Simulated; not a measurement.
# Ge2Li2Be2, PBE: a self-consistent calculation at fixed positions

Program: an electronic-structure code (development build), plane waves with its own PAW datasets. The cell is a known structure type with other elements put in, at an estimated volume. It was generated, and needn't be a real material.

## Input

Lengths are in Å, energies in eV and positions fractional. Keys for the starting density, mixing and convergence are left out.

```yaml
crystal:
  lattice:
    - [3.643249, 0.0, 0.0]
    - [0.0, 3.643249, 0.0]
    - [0.0, 0.0, 6.043576]
  atoms:
    - { symbol: Ge, position: [0.0, 0.5, 0.7783] }
    - { symbol: Ge, position: [0.5, 0.0, 0.2217] }
    - { symbol: Li, position: [0.0, 0.5, 0.353] }
    - { symbol: Li, position: [0.5, 0.0, 0.647] }
    - { symbol: Be, position: [0.0, 0.0, 0.0] }
    - { symbol: Be, position: [0.5, 0.5, 0.0] }
kpoints:
  mp_grid: { grid: [5, 5, 3], shift: [0.0, 0.0, 0.0] }
magnetization:
  spin_polarized: false
scf:
  occupations: { method: fermi_dirac }
  lower_state_search: "off"
hamiltonian:
  pseudopotentials: { kind: paw }
  xc: pbe
basis:
  ecutwfc: 420
```

## Result

- Free energy: -9185.2612 eV per cell, -1530.8769 eV per atom (its zero depends on the PAW datasets)
- Energy extrapolated to zero smearing: -9185.2207 eV per cell
- Valence electrons: 38
- k-points at the start of the run: 12
- Spin: not polarised

Electrons near each atom are the smooth valence density's integral over a sphere (radii in Å: Ge 1.40, Li 1.40, Be 1.31). The spheres may overlap, only waves up to 11 Å⁻¹ are summed, and the values aren't ionic charges.

| Atom | Electrons |
|---|---|
| Ge 1 | 13.23 |
| Ge 2 | 13.23 |
| Li 3 | 2.85 |
| Li 4 | 2.85 |
| Be 5 | 2.20 |
| Be 6 | 2.20 |

Long-wave Fourier components of the smooth valence density, as its integral over the cell times exp(-iG·r), in electrons:

| h k l | d, Å | Re | Im |
|---|---|---|---|
| 0 0 1 | 6.044 | 4.36 | 0.00 |
| 0 1 1 | 3.120 | 0.00 | -16.5 |
| 0 1 -1 | 3.120 | 0.00 | 16.5 |
| 1 0 1 | 3.120 | 0.00 | 16.5 |
| 1 0 -1 | 3.120 | 0.00 | -16.5 |
| 0 0 2 | 3.022 | -18.1 | 0.00 |
| 1 1 0 | 2.576 | -20.3 | 0.00 |
| 1 -1 0 | 2.576 | -20.3 | 0.00 |
| 1 1 1 | 2.370 | -0.48 | 0.00 |
| 1 1 -1 | 2.370 | -0.48 | 0.00 |
| 1 -1 1 | 2.370 | -0.48 | 0.00 |
| 1 -1 -1 | 2.370 | -0.48 | 0.00 |
| 0 1 2 | 2.326 | 0.00 | -8.78 |
| 0 1 -2 | 2.326 | 0.00 | 8.78 |

This state isn't known to be the ground state.
